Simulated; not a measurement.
# Ti6Pb4Al2, PBE: a self-consistent calculation at fixed positions

Program: an electronic-structure code (development build), plane waves with its own PAW datasets. The cell is a known structure type with other elements put in, then strained and with its atoms displaced. It was generated, and needn't be a real material.

## Input

Lengths are in Å, energies in eV and positions fractional. Keys for the starting density, mixing and convergence are left out.

```yaml
crystal:
  lattice:
    - [1.745417, 3.135156, -0.045621]
    - [-1.761704, 3.144559, 0.017728]
    - [-0.386238, -0.098183, 23.116096]
  atoms:
    - { symbol: Ti, position: [0.988042, 0.019271, 0.001091] }
    - { symbol: Ti, position: [0.98868, 0.003305, 0.499756] }
    - { symbol: Pb, position: [0.342397, 0.336182, 0.570711] }
    - { symbol: Pb, position: [0.673868, 0.658826, 0.068473] }
    - { symbol: Pb, position: [0.339378, 0.329085, 0.92993] }
    - { symbol: Pb, position: [0.643724, 0.671674, 0.429219] }
    - { symbol: Ti, position: [0.33707, 0.322294, 0.130767] }
    - { symbol: Ti, position: [0.680856, 0.647058, 0.62639] }
    - { symbol: Ti, position: [0.322702, 0.334656, 0.367596] }
    - { symbol: Ti, position: [0.668004, 0.663479, 0.870415] }
    - { symbol: Al, position: [0.000539, 0.993397, 0.253735] }
    - { symbol: Al, position: [0.99719, 0.002226, 0.750561] }
kpoints:
  mp_grid: { grid: [6, 6, 1], shift: [0.0, 0.5, 0.0] }
magnetization:
  spin_polarized: false
scf:
  occupations: { method: fermi_dirac }
  lower_state_search: "off"
hamiltonian:
  pseudopotentials: { kind: paw }
  xc: pbe
basis:
  ecutwfc: 420
```

## Result

- Free energy: -63685.9463 eV per cell, -5307.1622 eV per atom (its zero depends on the PAW datasets)
- Energy extrapolated to zero smearing: -63685.7872 eV per cell
- Valence electrons: 134
- k-points at the start of the run: 18
- Spin: not polarised

Electrons near each atom are the smooth valence density's integral over a sphere (radii in Å: Ti 1.40, Pb 1.40, Al 1.40). The spheres may overlap, only waves up to 11 Å⁻¹ are summed, and the values aren't ionic charges.

| Atom | Electrons |
|---|---|
| Ti 1 | 11.33 |
| Ti 2 | 11.26 |
| Pb 3 | 12.84 |
| Pb 4 | 12.78 |
| Pb 5 | 12.78 |
| Pb 6 | 12.75 |
| Ti 7 | 10.97 |
| Ti 8 | 11.16 |
| Ti 9 | 11.00 |
| Ti 10 | 11.05 |
| Al 11 | 1.59 |
| Al 12 | 1.57 |

Long-wave Fourier components of the smooth valence density, as its integral over the cell times exp(-iG·r), in electrons:

| h k l | d, Å | Re | Im |
|---|---|---|---|
| 0 0 1 | 23.105 | -0.03 | -0.35 |
| 0 0 2 | 11.552 | 48.9 | 0.17 |
| 0 0 3 | 7.702 | 0.59 | 0.96 |
| 0 0 4 | 5.776 | -25.0 | -1.76 |
| 0 0 5 | 4.621 | 0.97 | 0.60 |
| 0 0 6 | 3.851 | -11.5 | -0.37 |
| 0 0 7 | 3.301 | 0.56 | -3.10 |
| 1 1 0 | 3.140 | -13.5 | -0.65 |
| 1 1 -1 | 3.115 | -7.94 | -1.01 |
| 1 1 1 | 3.107 | 5.64 | 0.23 |
| 0 1 0 | 3.068 | -14.8 | -1.93 |
| 1 0 0 | 3.054 | -14.5 | 1.24 |
| 0 1 1 | 3.052 | -6.42 | -2.04 |
| 1 0 -1 | 3.041 | 8.35 | 0.32 |

This state isn't known to be the ground state.
